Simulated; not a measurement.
# F6K2MnZn, a composed functional +U: a self-consistent calculation at fixed positions

Program: an electronic-structure code (development build), plane waves with its own PAW datasets. The cell is a stack of two films. It was generated, and needn't be a real material.

## Input

Lengths are in Å, energies in eV and positions fractional. Keys for the starting density, mixing and convergence are left out.

```yaml
crystal:
  lattice:
    - [4.000896, 0.004109, -0.020462]
    - [0.004109, 3.946825, -0.003623]
    - [-0.043752, -0.007748, 8.643296]
  atoms:
    - { symbol: F, position: [0.591705, 0.265924, 0.115099] }
    - { symbol: F, position: [0.596955, 0.777414, 0.364988] }
    - { symbol: F, position: [0.072034, 0.74629, 0.124778] }
    - { symbol: K, position: [0.0592, 0.289172, 0.358813] }
    - { symbol: Mn, position: [0.583235, 0.73463, 0.125369] }
    - { symbol: K, position: [0.807433, 0.068807, 0.882861] }
    - { symbol: Zn, position: [0.312409, 0.56425, 0.657246] }
    - { symbol: F, position: [0.816417, 0.569952, 0.646574] }
    - { symbol: F, position: [0.308551, 0.051243, 0.658546] }
    - { symbol: F, position: [0.312394, 0.560143, 0.873061] }
kpoints:
  mp_grid: { grid: [5, 5, 2], shift: [0.5, 0.0, 0.5] }
magnetization:
  spin_polarized: true
scf:
  occupations: { method: fermi_dirac }
hamiltonian:
  pseudopotentials: { kind: paw }
  xc: { exchange: { pbe: 0.57, rpbe: 0.43 }, correlation: pbe }
  hubbard:
    projectors: all-electron-ortho-atomic
    sites: [{ species: Mn, l: d, u_eff: 1.87 }]
basis:
  ecutwfc: 420
```

## Result

- Free energy: -15162.7978 eV per cell, -1516.2798 eV per atom (its zero depends on the PAW datasets)
- Energy extrapolated to zero smearing: -15162.7976 eV per cell
- Valence electrons: 87
- k-points at the start of the run: 25
- Spin: collinear
- Total spin moment of the cell: about 5.0 μB

Electrons near each atom are the smooth valence density's integral over a sphere (radii in Å: F 0.96, K 1.40, Mn 1.40, Zn 1.40). The spheres may overlap, only waves up to 11 Å⁻¹ are summed, and the values aren't ionic charges. The spin moments are the program's own, from other spheres that don't overlap.

| Atom | Electrons | Spin moment, μB |
|---|---|---|
| F 1 | 6.82 | 0.08 |
| F 2 | 6.70 | 0.05 |
| F 3 | 6.78 | 0.08 |
| K 4 | 7.84 | 0.00 |
| Mn 5 | 14.68 | 3.84 |
| K 6 | 7.94 | 0.01 |
| Zn 7 | 11.86 | 0.00 |
| F 8 | 6.73 | 0.00 |
| F 9 | 6.75 | 0.00 |
| F 10 | 6.75 | 0.01 |

Eigenvalues of the Hubbard occupation matrices (spin up; spin down):

- Mn 5 3d: 0.98 0.99 1.00 1.00 1.00; 0.04 0.04 0.04 0.08 0.10

Long-wave Fourier components of the smooth valence density, as its integral over the cell times exp(-iG·r), in electrons:

| h k l | d, Å | Re | Im |
|---|---|---|---|
| 0 0 1 | 8.643 | 6.99 | 0.19 |
| 0 0 2 | 4.322 | -9.01 | -20.0 |
| 1 0 0 | 4.001 | -12.6 | -0.84 |
| 0 1 0 | 3.947 | -10.8 | 15.9 |
| 1 0 -1 | 3.645 | -18.4 | 5.25 |
| 1 0 1 | 3.617 | 7.42 | 11.0 |
| 0 1 -1 | 3.593 | -1.29 | 9.95 |
| 0 1 1 | 3.588 | 8.65 | -0.75 |
| 1 0 -2 | 2.951 | 2.89 | -6.06 |
| 1 0 2 | 2.921 | -1.29 | 15.3 |
| 0 1 -2 | 2.917 | -10.3 | -9.64 |
| 0 1 2 | 2.912 | 16.0 | 5.90 |
| 0 0 3 | 2.881 | 6.34 | -8.80 |
| 1 1 0 | 2.813 | 0.37 | -2.45 |

This state isn't known to be the ground state.
